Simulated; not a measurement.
# Ga2CdSe4, PBE: a self-consistent calculation at fixed positions

Program: an electronic-structure code (development build), plane waves with its own PAW datasets. The cell is a known structure type with other elements put in, at an estimated volume. It was generated, and needn't be a real material.

## Input

Lengths are in Å, energies in eV and positions fractional. Keys for the starting density, mixing and convergence are left out.

```yaml
crystal:
  lattice:
    - [0.0, 5.854472, 0.0]
    - [5.854472, 0.0, 0.0]
    - [2.927236, 2.927236, -5.288553]
  atoms:
    - { symbol: Ga, position: [0.5, 0.5, 0.0] }
    - { symbol: Ga, position: [0.75, 0.25, 0.5] }
    - { symbol: Cd, position: [0.0, 0.0, 0.0] }
    - { symbol: Se, position: [0.4, 0.41, 0.72] }
    - { symbol: Se, position: [0.59, 0.12, 0.28] }
    - { symbol: Se, position: [0.88, 0.87, 0.72] }
    - { symbol: Se, position: [0.13, 0.6, 0.28] }
kpoints:
  mp_grid: { grid: [4, 4, 4], shift: [0.0, 0.0, 0.5] }
magnetization:
  spin_polarized: false
scf:
  occupations: { method: fermi_dirac }
  lower_state_search: "off"
hamiltonian:
  pseudopotentials: { kind: paw }
  xc: pbe
basis:
  ecutwfc: 420
```

## Result

- Free energy: -37701.1373 eV per cell, -5385.8768 eV per atom (its zero depends on the PAW datasets)
- Energy extrapolated to zero smearing: -37701.1373 eV per cell
- Valence electrons: 110
- k-points at the start of the run: 12
- Spin: not polarised

Electrons near each atom are the smooth valence density's integral over a sphere (radii in Å: Ga 1.40, Cd 1.40, Se 1.40). The spheres may overlap, only waves up to 11 Å⁻¹ are summed, and the values aren't ionic charges.

| Atom | Electrons |
|---|---|
| Ga 1 | 12.14 |
| Ga 2 | 12.19 |
| Cd 3 | 18.78 |
| Se 4 | 15.11 |
| Se 5 | 15.11 |
| Se 6 | 15.11 |
| Se 7 | 15.11 |

Long-wave Fourier components of the smooth valence density, as its integral over the cell times exp(-iG·r), in electrons:

| h k l | d, Å | Re | Im |
|---|---|---|---|
| 0 0 1 | 5.289 | 6.78 | 0.00 |
| 0 1 0 | 5.122 | 2.66 | -9.75 |
| 0 1 1 | 5.122 | 2.66 | 9.75 |
| 1 0 0 | 5.122 | 2.66 | 9.75 |
| 1 0 1 | 5.122 | 2.66 | -9.75 |
| 1 1 1 | 4.140 | 16.2 | 0.00 |
| 1 -1 0 | 4.140 | 16.2 | 0.00 |
| 1 1 0 | 3.260 | 32.9 | 44.7 |
| 1 1 2 | 3.260 | 32.9 | -44.7 |
| 1 -1 1 | 3.260 | 32.9 | 44.7 |
| 1 -1 -1 | 3.260 | 32.9 | -44.7 |
| 0 1 2 | 3.020 | 8.09 | -9.58 |
| 0 1 -1 | 3.020 | 8.09 | 9.58 |
| 1 0 2 | 3.020 | 8.09 | 9.58 |

This state isn't known to be the ground state.
